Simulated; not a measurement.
# LaSe, PBE: a self-consistent calculation at fixed positions

Program: an electronic-structure code (development build), plane waves with its own PAW datasets. The cell is a known structure type with other elements put in, then strained and with its atoms displaced. It was generated, and needn't be a real material.

## Input

Lengths are in Å, energies in eV and positions fractional. Keys for the starting density, mixing and convergence are left out.

```yaml
crystal:
  lattice:
    - [-0.03384, 3.189178, 3.177758]
    - [3.137811, -0.000194, 3.144112]
    - [3.141704, 3.159425, -0.004087]
  atoms:
    - { symbol: La, position: [0.045669, 0.952686, 0.060498] }
    - { symbol: Se, position: [0.511126, 0.445799, 0.531816] }
kpoints:
  mp_grid: { grid: [5, 5, 5], shift: [0.0, 0.0, 0.0] }
magnetization:
  spin_polarized: false
scf:
  occupations: { method: fermi_dirac }
  lower_state_search: "off"
hamiltonian:
  pseudopotentials: { kind: paw }
  xc: pbe
basis:
  ecutwfc: 420
```

## Result

- Free energy: -11722.9379 eV per cell, -5861.4689 eV per atom (its zero depends on the PAW datasets)
- Energy extrapolated to zero smearing: -11722.9128 eV per cell
- Valence electrons: 27
- k-points at the start of the run: 63
- Spin: not polarised

Electrons near each atom are the smooth valence density's integral over a sphere (radii in Å: La 1.40, Se 1.40). The spheres may overlap, only waves up to 11 Å⁻¹ are summed, and the values aren't ionic charges.

| Atom | Electrons |
|---|---|
| La 1 | 8.17 |
| Se 2 | 15.08 |

Long-wave Fourier components of the smooth valence density, as its integral over the cell times exp(-iG·r), in electrons:

| h k l | d, Å | Re | Im |
|---|---|---|---|
| 1 0 0 | 3.692 | -7.11 | -0.68 |
| 0 0 1 | 3.646 | -7.06 | 0.45 |
| 0 1 0 | 3.640 | -6.46 | -2.53 |
| 1 1 1 | 3.639 | -7.25 | -2.80 |
| 1 0 1 | 3.174 | 14.3 | -5.71 |
| 1 1 0 | 3.163 | 15.2 | 3.06 |
| 0 1 1 | 3.156 | 15.5 | 1.22 |
| 2 1 1 | 2.251 | 10.4 | -1.28 |
| 1 -1 0 | 2.249 | 9.74 | -4.63 |
| 1 0 -1 | 2.248 | 10.7 | 1.32 |
| 0 1 -1 | 2.230 | 9.00 | 5.73 |
| 1 1 2 | 2.228 | 10.1 | -2.51 |
| 1 2 1 | 2.221 | 9.92 | 3.29 |
| 2 0 1 | 1.924 | -6.25 | 1.46 |

This state isn't known to be the ground state.
